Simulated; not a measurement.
# AgNMn3, PBEsol: a self-consistent calculation at fixed positions

Program: an electronic-structure code (development build), plane waves with its own PAW datasets. The cell is strained, with displaced atoms. It was generated, and needn't be a real material.

## Input

Lengths are in Å, energies in eV and positions fractional. Keys for the starting density, mixing and convergence are left out.

```yaml
crystal:
  lattice:
    - [4.016367, -0.006084, -0.073096]
    - [-0.006084, 4.056117, 0.045082]
    - [-0.073096, 0.045082, 4.102499]
  atoms:
    - { symbol: Ag, position: [0.972647, 0.990972, 0.081843] }
    - { symbol: "N", position: [0.479314, 0.527136, 0.463792] }
    - { symbol: Mn, position: [0.035021, 0.521115, 0.463973], spin: 4.5, spin_axis: [1.0, 0.0, 0.0] }
    - { symbol: Mn, position: [0.512791, 0.977286, 0.494916], spin: 4.5, spin_axis: [-0.5, 0.86602, 0.0] }
    - { symbol: Mn, position: [0.461898, 0.531854, 0.977647], spin: 4.5, spin_axis: [-0.49999, -0.86603, 0.0] }
kpoints:
  mp_grid: { grid: [5, 5, 5], shift: [0.5, 0.5, 0.5] }
magnetization:
  noncollinear: true
  spin_orbit: false
scf:
  occupations: { method: fermi_dirac }
hamiltonian:
  pseudopotentials: { kind: paw }
  xc: pbesol
basis:
  ecutwfc: 420
```

## Result

- Free energy: -19506.2297 eV per cell, -3901.2459 eV per atom (its zero depends on the PAW datasets)
- Energy extrapolated to zero smearing: -19506.1684 eV per cell
- Valence electrons: 69
- k-points at the start of the run: 63
- Spin: spinor wavefunctions
- Total spin moment of the cell: about (-0.3, 0.0, 0.0) μB

Electrons near each atom are the smooth valence density's integral over a sphere (radii in Å: Ag 1.40, N 1.02, Mn 1.40). The spheres may overlap, only waves up to 11 Å⁻¹ are summed, and the values aren't ionic charges. The spin moments are the program's own, under a smooth weight round each atom that overlaps its neighbours', so an atom can show some of a neighbour's spin and they needn't add up to the total.

| Atom | Electrons | Spin moment (x, y, z), μB |
|---|---|---|
| Ag 1 | 18.29 | 0.02, 0.01, 0.00 |
| N 2 | 5.12 | 0.05, 0.06, 0.00 |
| Mn 3 | 14.96 | 2.70, 0.08, 0.00 |
| Mn 4 | 14.78 | -1.41, 2.46, 0.00 |
| Mn 5 | 14.54 | -1.55, -2.55, 0.00 |

Long-wave Fourier components of the smooth valence density, as its integral over the cell times exp(-iG·r), in electrons:

| h k l | d, Å | Re | Im |
|---|---|---|---|
| 0 0 1 | 4.100 | -2.68 | -9.76 |
| 0 1 0 | 4.055 | -0.74 | 7.28 |
| 1 0 0 | 4.014 | -1.08 | -2.50 |
| 1 0 -1 | 2.921 | 3.59 | 9.80 |
| 0 1 1 | 2.915 | 4.25 | -5.50 |
| 1 -1 0 | 2.857 | 4.39 | 9.80 |
| 0 1 -1 | 2.852 | 3.10 | 3.99 |
| 1 1 0 | 2.849 | 5.58 | 5.87 |
| 1 0 1 | 2.818 | 5.01 | -7.12 |
| 1 -1 -1 | 2.390 | 30.9 | 3.48 |
| 1 1 -1 | 2.351 | 29.4 | 2.17 |
| 1 1 1 | 2.329 | 32.6 | -2.04 |
| 1 -1 1 | 2.300 | 30.8 | -0.93 |
| 0 0 2 | 2.050 | 28.3 | -0.40 |

This state isn't known to be the ground state.
